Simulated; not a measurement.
# F8Sc3, r2SCAN: a self-consistent calculation at fixed positions

Program: an electronic-structure code (development build), plane waves with its own PAW datasets. The cell is a crystal's, with a point defect. It was generated, and needn't be a real material.

## Input

Lengths are in Å, energies in eV and positions fractional. Keys for the starting density, mixing and convergence are left out.

```yaml
crystal:
  lattice:
    - [3.916951, 6.746253, 0.157107]
    - [-3.892297, 6.732019, 0.020477]
    - [0.070121, 0.052619, 4.164642]
  atoms:
    - { symbol: F, position: [0.207222, 0.215475, 0.038605] }
    - { symbol: F, position: [0.802567, 0.417258, 0.034018] }
    - { symbol: F, position: [0.589536, 0.214054, 0.015106] }
    - { symbol: F, position: [0.774658, 0.786832, 0.009816] }
    - { symbol: F, position: [0.207778, 0.556447, 0.003472] }
    - { symbol: F, position: [0.42156, 0.797903, 0.996726] }
    - { symbol: F, position: [0.49746, 0.504593, 0.512806] }
    - { symbol: F, position: [0.515697, 0.985606, 0.527557] }
    - { symbol: Sc, position: [0.521962, 0.484311, 0.992426] }
    - { symbol: Sc, position: [0.512216, 0.007149, 0.990473] }
    - { symbol: Sc, position: [0.009057, 0.500702, 0.975105] }
kpoints:
  mp_grid: { grid: [3, 3, 4], shift: [0.0, 0.0, 0.5] }
magnetization:
  spin_polarized: false
scf:
  occupations: { method: gaussian, width: 0.0211 }
  lower_state_search: "off"
hamiltonian:
  pseudopotentials: { kind: paw }
  xc: r2scan
basis:
  ecutwfc: 500
```

## Result

- Free energy: -12920.1590 eV per cell, -1174.5599 eV per atom (its zero depends on the PAW datasets)
- Energy extrapolated to zero smearing: -12920.1590 eV per cell
- Valence electrons: 89
- k-points at the start of the run: 18
- Spin: not polarised

Electrons near each atom are the smooth valence density's integral over a sphere (radii in Å: F 0.96, Sc 1.40). The spheres may overlap, only waves up to 11 Å⁻¹ are summed, and the values aren't ionic charges.

| Atom | Electrons |
|---|---|
| F 1 | 6.76 |
| F 2 | 6.78 |
| F 3 | 6.81 |
| F 4 | 6.79 |
| F 5 | 6.80 |
| F 6 | 6.74 |
| F 7 | 6.75 |
| F 8 | 6.76 |
| Sc 9 | 9.88 |
| Sc 10 | 10.08 |
| Sc 11 | 10.15 |

Long-wave Fourier components of the smooth valence density, as its integral over the cell times exp(-iG·r), in electrons:

| h k l | d, Å | Re | Im |
|---|---|---|---|
| 1 0 0 | 6.763 | -27.3 | 2.35 |
| 0 1 0 | 6.746 | -15.0 | -1.57 |
| 1 1 0 | 6.737 | -16.2 | 0.40 |
| 0 0 1 | 4.162 | 47.5 | -0.24 |
| 1 -1 0 | 3.903 | -12.3 | 2.10 |
| 2 1 0 | 3.898 | -11.4 | 0.46 |
| 1 2 0 | 3.888 | -21.2 | -2.54 |
| 1 0 1 | 3.614 | 0.79 | -0.72 |
| 1 1 1 | 3.582 | -14.0 | -0.04 |
| 0 1 -1 | 3.569 | -9.32 | -2.76 |
| 0 1 1 | 3.516 | -14.0 | -2.12 |
| 1 1 -1 | 3.501 | -11.6 | 0.99 |
| 1 0 -1 | 3.479 | 0.19 | 2.72 |
| 2 0 0 | 3.382 | 17.1 | -5.66 |

This state isn't known to be the ground state.
